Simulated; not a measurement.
# Ga4Si2Mn6O6, PBE +U: a self-consistent calculation at fixed positions

Program: an electronic-structure code (development build), plane waves with its own PAW datasets. The cell is a known structure type with other elements put in, at an estimated volume. It was generated, and needn't be a real material.

## Input

Lengths are in Å, energies in eV and positions fractional. Keys for the starting density, mixing and convergence are left out.

```yaml
crystal:
  lattice:
    - [3.04567607, 5.27526929, 0.0]
    - [9.1370282, -5.27526929, 0.0]
    - [0.0, 0.0, 3.71880147]
  atoms:
    - { symbol: Ga, position: [0.0, 0.3333, 0.0] }
    - { symbol: Ga, position: [0.5, 0.8333, 0.0] }
    - { symbol: Ga, position: [0.0, 0.6667, 0.0] }
    - { symbol: Ga, position: [0.5, 0.1667, 0.0] }
    - { symbol: Si, position: [0.0, 0.0, 0.5] }
    - { symbol: Si, position: [0.5, 0.5, 0.5] }
    - { symbol: Mn, position: [0.1285, 0.1285, 0.0], spin: 4.5 }
    - { symbol: Mn, position: [0.6285, 0.6285, 0.0], spin: 4.5 }
    - { symbol: Mn, position: [0.243, 0.5, 0.0], spin: 4.5 }
    - { symbol: Mn, position: [0.743, 0.0, 0.0], spin: 4.5 }
    - { symbol: Mn, position: [0.1285, 0.8715, 0.0], spin: 4.5 }
    - { symbol: Mn, position: [0.6285, 0.3715, 0.0], spin: 4.5 }
    - { symbol: O, position: [0.2815, 0.2815, 0.5] }
    - { symbol: O, position: [0.7815, 0.7815, 0.5] }
    - { symbol: O, position: [0.437, 0.0, 0.5] }
    - { symbol: O, position: [0.937, 0.5, 0.5] }
    - { symbol: O, position: [0.2815, 0.7185, 0.5] }
    - { symbol: O, position: [0.7815, 0.2185, 0.5] }
kpoints:
  mp_grid: { grid: [3, 2, 5], shift: [0.5, 0.0, 0.5] }
magnetization:
  spin_polarized: true
scf:
  occupations: { method: fermi_dirac, width: 0.1308 }
hamiltonian:
  pseudopotentials: { kind: paw }
  xc: pbe
  hubbard:
    projectors: all-electron-ortho-atomic
    sites: [{ species: Mn, l: d, u: 2.92, j: 0.89 }]
basis:
  ecutwfc: 420
```

## Result

- Free energy: -43174.8171 eV per cell, -2398.6009 eV per atom (its zero depends on the PAW datasets)
- Energy extrapolated to zero smearing: -43174.5918 eV per cell
- Valence electrons: 186
- k-points at the start of the run: 12
- Spin: collinear
- Total spin moment of the cell: about 6.9 μB

Electrons near each atom are the smooth valence density's integral over a sphere (radii in Å: Ga 1.40, Si 1.40, Mn 1.40, O 0.95). The spheres may overlap, only waves up to 11 Å⁻¹ are summed, and the values aren't ionic charges. The spin moments are the program's own, from other spheres that don't overlap.

| Atom | Electrons | Spin moment, μB |
|---|---|---|
| Ga 1 | 12.13 | 0.00 |
| Ga 2 | 12.13 | 0.00 |
| Ga 3 | 12.13 | 0.00 |
| Ga 4 | 12.13 | 0.00 |
| Si 5 | 3.55 | -0.09 |
| Si 6 | 3.55 | -0.09 |
| Mn 7 | 14.50 | 3.22 |
| Mn 8 | 14.50 | 3.22 |
| Mn 9 | 14.49 | -3.27 |
| Mn 10 | 14.49 | -3.27 |
| Mn 11 | 14.50 | 3.22 |
| Mn 12 | 14.50 | 3.22 |
| O 13 | 5.39 | 0.00 |
| O 14 | 5.39 | 0.00 |
| O 15 | 5.39 | 0.11 |
| O 16 | 5.39 | 0.11 |
| O 17 | 5.39 | 0.00 |
| O 18 | 5.39 | 0.00 |

Long-wave Fourier components of the smooth valence density, as its integral over the cell times exp(-iG·r), in electrons:

| h k l | d, Å | Re | Im |
|---|---|---|---|
| 1 -1 0 | 5.275 | -2.69 | 0.00 |
| 1 1 0 | 5.275 | -2.69 | 0.00 |
| 0 2 0 | 5.275 | -2.69 | 0.00 |
| 0 0 1 | 3.719 | 76.4 | 0.00 |
| 2 0 0 | 3.046 | 6.02 | -30.4 |
| 1 3 0 | 3.046 | 6.03 | 30.3 |
| 1 -3 0 | 3.046 | 6.03 | 30.3 |
| 1 -1 1 | 3.039 | 6.46 | -0.02 |
| 1 -1 -1 | 3.039 | 6.46 | -0.02 |
| 1 1 1 | 3.039 | 6.46 | -0.02 |
| 1 1 -1 | 3.039 | 6.46 | -0.02 |
| 0 2 1 | 3.039 | 6.46 | 0.00 |
| 0 2 -1 | 3.039 | 6.46 | 0.00 |
| 2 -2 0 | 2.638 | -14.9 | -0.03 |

This state isn't known to be the ground state.
